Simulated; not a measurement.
# Cu2Ga2S4, a composed functional: a self-consistent calculation at fixed positions

Program: an electronic-structure code (development build), plane waves with its own PAW datasets. The cell is a known structure type with other elements put in, then strained and with its atoms displaced. It was generated, and needn't be a real material.

## Input

Lengths are in Å, energies in eV and positions fractional. Keys for the starting density, mixing and convergence are left out.

```yaml
crystal:
  lattice:
    - [0.041279, 5.524296, -0.040352]
    - [5.626005, 0.041279, 0.014493]
    - [2.819423, 2.822378, -5.214397]
  atoms:
    - { symbol: Cu, position: [0.974795, 0.016437, 0.050349] }
    - { symbol: Cu, position: [0.737762, 0.249282, 0.484231] }
    - { symbol: Ga, position: [0.513054, 0.492061, 0.987189] }
    - { symbol: Ga, position: [0.27454, 0.763474, 0.50346] }
    - { symbol: S, position: [0.314826, 0.369187, 0.788796] }
    - { symbol: S, position: [0.587414, 0.145302, 0.204925] }
    - { symbol: S, position: [0.866175, 0.879827, 0.758092] }
    - { symbol: S, position: [0.174281, 0.61635, 0.254217] }
kpoints:
  mp_grid: { grid: [4, 4, 4], shift: [0.0, 0.0, 0.0] }
magnetization:
  spin_polarized: false
scf:
  occupations: { method: gaussian, width: 0.0659 }
  lower_state_search: "off"
hamiltonian:
  pseudopotentials: { kind: paw }
  xc: { exchange: { pbe: 0.21, rpw86: 0.79 }, correlation: lyp }
basis:
  ecutwfc: 420
```

## Result

- Free energy: -24571.3850 eV per cell, -3071.4231 eV per atom (its zero depends on the PAW datasets)
- Energy extrapolated to zero smearing: -24571.3850 eV per cell
- Valence electrons: 88
- k-points at the start of the run: 36
- Spin: not polarised

Electrons near each atom are the smooth valence density's integral over a sphere (radii in Å: Cu 1.40, Ga 1.40, S 1.32). The spheres may overlap, only waves up to 11 Å⁻¹ are summed, and the values aren't ionic charges.

| Atom | Electrons |
|---|---|
| Cu 1 | 18.65 |
| Cu 2 | 18.26 |
| Ga 3 | 12.59 |
| Ga 4 | 12.23 |
| S 5 | 5.48 |
| S 6 | 5.75 |
| S 7 | 5.34 |
| S 8 | 5.39 |

Long-wave Fourier components of the smooth valence density, as the integral over the cell of the density times exp(-iG·r), in electrons:

| h k l | d, Å | Re | Im |
|---|---|---|---|
| 0 0 1 | 5.201 | 1.69 | -5.87 |
| 0 1 0 | 4.960 | 6.55 | -9.14 |
| 0 1 1 | 4.937 | 1.71 | -2.97 |
| 1 0 1 | 4.909 | 8.18 | -5.83 |
| 1 0 0 | 4.848 | 2.36 | 7.29 |
| 1 1 1 | 3.971 | -0.37 | -4.12 |
| 1 -1 0 | 3.912 | -0.35 | 3.93 |
| 1 1 2 | 3.167 | 45.4 | -16.3 |
| 1 -1 1 | 3.148 | 47.0 | 11.1 |
| 1 1 0 | 3.146 | 47.2 | 10.8 |
| 1 -1 -1 | 3.105 | 46.5 | -5.28 |
| 0 1 -1 | 2.959 | 6.42 | 7.37 |
| 1 0 2 | 2.957 | -0.01 | 0.19 |
| 0 1 2 | 2.945 | 5.84 | -18.6 |

This state isn't known to be the ground state.
